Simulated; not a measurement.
# Zr2SeN2, a composed functional: a self-consistent calculation at fixed positions

Program: an electronic-structure code (development build), plane waves with its own PAW datasets. The cell is a known structure type with other elements put in, at an estimated volume. It was generated, and needn't be a real material.

## Input

Lengths are in Å, energies in eV and positions fractional. Keys for the starting density, mixing and convergence are left out.

```yaml
crystal:
  lattice:
    - [1.823554, 3.158487, 0.0]
    - [-1.823554, 3.158487, 0.0]
    - [0.0, 0.0, 6.486897]
  atoms:
    - { symbol: Zr, position: [0.6667, 0.6666, 0.2793] }
    - { symbol: Zr, position: [0.3333, 0.3334, 0.7207] }
    - { symbol: Se, position: [0.0, 0.0, 0.0] }
    - { symbol: "N", position: [0.6667, 0.6666, 0.6287] }
    - { symbol: "N", position: [0.3333, 0.3334, 0.3713] }
kpoints:
  mp_grid: { grid: [6, 6, 3], shift: [0.0, 0.0, 0.0] }
magnetization:
  spin_polarized: false
scf:
  occupations: { method: fermi_dirac, width: 0.056 }
  lower_state_search: "off"
hamiltonian:
  pseudopotentials: { kind: paw }
  xc: { exchange: { b88: 0.72, rpbe: 0.28 }, correlation: pbe }
basis:
  ecutwfc: 420
```

## Result

- Free energy: -14648.4724 eV per cell, -2929.6945 eV per atom (its zero depends on the PAW datasets)
- Energy extrapolated to zero smearing: -14648.4724 eV per cell
- Valence electrons: 50
- k-points at the start of the run: 34
- Spin: not polarised

Electrons near each atom are the smooth valence density's integral over a sphere (radii in Å: Zr 1.40, Se 1.40, N 1.02). The spheres may overlap, only waves up to 11 Å⁻¹ are summed, and the values aren't ionic charges.

| Atom | Electrons |
|---|---|
| Zr 1 | 10.18 |
| Zr 2 | 10.18 |
| Se 3 | 15.35 |
| N 4 | 4.94 |
| N 5 | 4.94 |

Long-wave Fourier components of the smooth valence density, as its integral over the cell times exp(-iG·r), in electrons:

| h k l | d, Å | Re | Im |
|---|---|---|---|
| 0 0 1 | 6.487 | 4.42 | 0.00 |
| 0 0 2 | 3.243 | -0.84 | 0.00 |
| 0 1 0 | 3.159 | 1.37 | 0.00 |
| 1 0 0 | 3.159 | 1.38 | 0.00 |
| 1 1 0 | 3.159 | 1.38 | 0.00 |
| 0 1 1 | 2.840 | 19.0 | 0.00 |
| 0 1 -1 | 2.840 | 8.75 | 0.00 |
| 1 0 1 | 2.840 | 19.0 | 0.00 |
| 1 0 -1 | 2.840 | 8.75 | 0.00 |
| 1 1 1 | 2.840 | 8.75 | 0.00 |
| 1 1 -1 | 2.840 | 19.0 | 0.00 |
| 0 1 2 | 2.263 | 14.6 | 0.00 |
| 0 1 -2 | 2.263 | 10.7 | 0.00 |
| 1 0 2 | 2.263 | 14.6 | 0.00 |

This state isn't known to be the ground state.
